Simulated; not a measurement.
# Ba2YO6Re, a composed functional: a self-consistent calculation at fixed positions

Program: an electronic-structure code (development build), plane waves with its own PAW datasets. The cell is disordered. It was generated, and needn't be a real material.

## Input

Lengths are in Å, energies in eV and positions fractional. Keys for the starting density, mixing and convergence are left out.

```yaml
crystal:
  lattice:
    - [5.25851, 0.889361, -0.405507]
    - [-1.214358, 5.978507, 0.207265]
    - [-0.513077, 0.444027, 4.618539]
  atoms:
    - { symbol: Ba, position: [0.795071, 0.879953, 0.317945] }
    - { symbol: Ba, position: [0.538373, 0.472739, 0.934733] }
    - { symbol: "Y", position: [0.327596, 0.14141, 0.458247] }
    - { symbol: O, position: [0.942243, 0.33766, 0.336557] }
    - { symbol: O, position: [0.905241, 0.755019, 0.863648] }
    - { symbol: O, position: [0.928073, 0.521956, 0.631504] }
    - { symbol: O, position: [0.167134, 0.814812, 0.724951] }
    - { symbol: O, position: [0.365307, 0.855338, 0.015422] }
    - { symbol: O, position: [0.7106, 0.344155, 0.519301] }
    - { symbol: Re, position: [0.020149, 0.207636, 0.883004] }
kpoints:
  mp_grid: { grid: [4, 3, 4], shift: [0.0, 0.5, 0.5] }
magnetization:
  spin_polarized: false
scf:
  occupations: { method: fermi_dirac }
  lower_state_search: "off"
hamiltonian:
  pseudopotentials: { kind: paw }
  xc:
    exchange: { pbe: { weight: 1.0, kappa: 1.249, mu: 0.1864 } }
    correlation: pbesol
basis:
  ecutwfc: 420
```

## Result

- Free energy: -29930.7479 eV per cell, -2993.0748 eV per atom (its zero depends on the PAW datasets)
- Energy extrapolated to zero smearing: -29930.6166 eV per cell
- Valence electrons: 82
- k-points at the start of the run: 24
- Spin: not polarised

Electrons near each atom are the smooth valence density's integral over a sphere (radii in Å: Ba 1.40, Y 1.40, O 0.95, Re 1.40). The spheres may overlap, only waves up to 11 Å⁻¹ are summed, and the values aren't ionic charges.

| Atom | Electrons |
|---|---|
| Ba 1 | 7.61 |
| Ba 2 | 7.57 |
| Y 3 | 9.15 |
| O 4 | 5.57 |
| O 5 | 5.55 |
| O 6 | 5.59 |
| O 7 | 5.56 |
| O 8 | 5.53 |
| O 9 | 5.71 |
| Re 10 | 13.59 |

Long-wave Fourier components of the smooth valence density, as its integral over the cell times exp(-iG·r), in electrons:

| h k l | d, Å | Re | Im |
|---|---|---|---|
| 0 1 0 | 6.036 | 1.29 | -8.91 |
| 1 0 0 | 5.273 | 15.8 | 3.06 |
| 0 0 1 | 4.554 | 0.82 | 11.1 |
| 1 -1 0 | 3.992 | -0.31 | -7.26 |
| 1 1 0 | 3.950 | -0.53 | -15.6 |
| 0 1 1 | 3.918 | -0.71 | 3.00 |
| 1 0 -1 | 3.765 | -3.87 | -13.6 |
| 0 1 -1 | 3.406 | 5.75 | 11.4 |
| 1 -1 -1 | 3.395 | 0.75 | 11.6 |
| 1 0 1 | 3.197 | 3.69 | 4.15 |
| 1 1 -1 | 3.026 | 5.53 | -9.45 |
| 0 2 0 | 3.018 | -12.9 | 9.49 |
| 1 1 1 | 2.943 | 8.53 | 1.27 |
| 1 -1 1 | 2.720 | 12.1 | 9.93 |

This state isn't known to be the ground state.
